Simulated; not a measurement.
# As4Cu4O4H4, r2SCAN: a self-consistent calculation at fixed positions

Program: an electronic-structure code (development build), plane waves with its own PAW datasets. The cell is a known structure type with other elements put in, at an estimated volume. It was generated, and needn't be a real material.

## Input

Lengths are in Å, energies in eV and positions fractional. Keys for the starting density, mixing and convergence are left out.

```yaml
crystal:
  lattice:
    - [5.781039, 0.0, 0.0]
    - [0.0, 6.953387, 0.0]
    - [-2.153205, 0.0, 5.097358]
  atoms:
    - { symbol: As, position: [0.3721, 0.38357, 0.7381] }
    - { symbol: As, position: [0.1279, 0.88357, 0.2619] }
    - { symbol: As, position: [0.6279, 0.61643, 0.2619] }
    - { symbol: As, position: [0.8721, 0.11643, 0.7381] }
    - { symbol: Cu, position: [0.25725, 0.1225, 0.99112] }
    - { symbol: Cu, position: [0.24275, 0.6225, 0.00888] }
    - { symbol: Cu, position: [0.74275, 0.8775, 0.00888] }
    - { symbol: Cu, position: [0.75725, 0.3775, 0.99112] }
    - { symbol: O, position: [0.1611, 0.36452, 0.1783] }
    - { symbol: O, position: [0.3389, 0.86452, 0.8217] }
    - { symbol: O, position: [0.8389, 0.63548, 0.8217] }
    - { symbol: O, position: [0.6611, 0.13548, 0.1783] }
    - { symbol: H, position: [0.208722, 0.370302, 0.383113] }
    - { symbol: H, position: [0.291278, 0.870302, 0.616887] }
    - { symbol: H, position: [0.791278, 0.629698, 0.616887] }
    - { symbol: H, position: [0.708722, 0.129698, 0.383113] }
kpoints:
  mp_grid: { grid: [4, 3, 4], shift: [0.5, 0.0, 0.0] }
magnetization:
  spin_polarized: false
scf:
  occupations: { method: fermi_dirac }
  lower_state_search: "off"
hamiltonian:
  pseudopotentials: { kind: paw }
  xc: r2scan
basis:
  ecutwfc: 500
```

## Result

- Free energy: -48311.8235 eV per cell, -3019.4890 eV per atom (its zero depends on the PAW datasets)
- Energy extrapolated to zero smearing: -48311.6824 eV per cell
- Valence electrons: 164
- k-points at the start of the run: 16
- Spin: not polarised

Electrons near each atom are the smooth valence density's integral over a sphere (radii in Å: As 1.40, Cu 1.40, O 0.95, H 0.66). The spheres may overlap, only waves up to 11 Å⁻¹ are summed, and the values aren't ionic charges.

| Atom | Electrons |
|---|---|
| As 1 | 14.16 |
| As 2 | 14.16 |
| As 3 | 14.16 |
| As 4 | 14.16 |
| Cu 5 | 18.84 |
| Cu 6 | 18.84 |
| Cu 7 | 18.84 |
| Cu 8 | 18.84 |
| O 9 | 5.73 |
| O 10 | 5.73 |
| O 11 | 5.73 |
| O 12 | 5.73 |
| H 13 | 0.91 |
| H 14 | 0.91 |
| H 15 | 0.91 |
| H 16 | 0.91 |

Long-wave Fourier components of the smooth valence density, as its integral over the cell times exp(-iG·r), in electrons:

| h k l | d, Å | Re | Im |
|---|---|---|---|
| 0 0 1 | 5.097 | 71.6 | 0.00 |
| 1 1 0 | 4.228 | 14.9 | 0.00 |
| 1 -1 0 | 4.228 | 14.9 | 0.00 |
| 0 1 1 | 4.111 | 18.8 | 0.00 |
| 0 1 -1 | 4.111 | -18.8 | 0.00 |
| 1 1 -1 | 3.900 | 4.19 | 0.00 |
| 1 -1 -1 | 3.900 | 4.19 | 0.00 |
| 0 2 0 | 3.477 | 3.93 | 0.00 |
| 1 2 0 | 2.911 | -12.4 | 0.00 |
| 1 -2 0 | 2.911 | 12.4 | 0.00 |
| 0 2 1 | 2.872 | 0.50 | 0.00 |
| 0 2 -1 | 2.872 | 0.50 | 0.00 |
| 2 0 -1 | 2.861 | -4.72 | 0.00 |
| 1 1 1 | 2.850 | -14.1 | 0.00 |

This state isn't known to be the ground state.
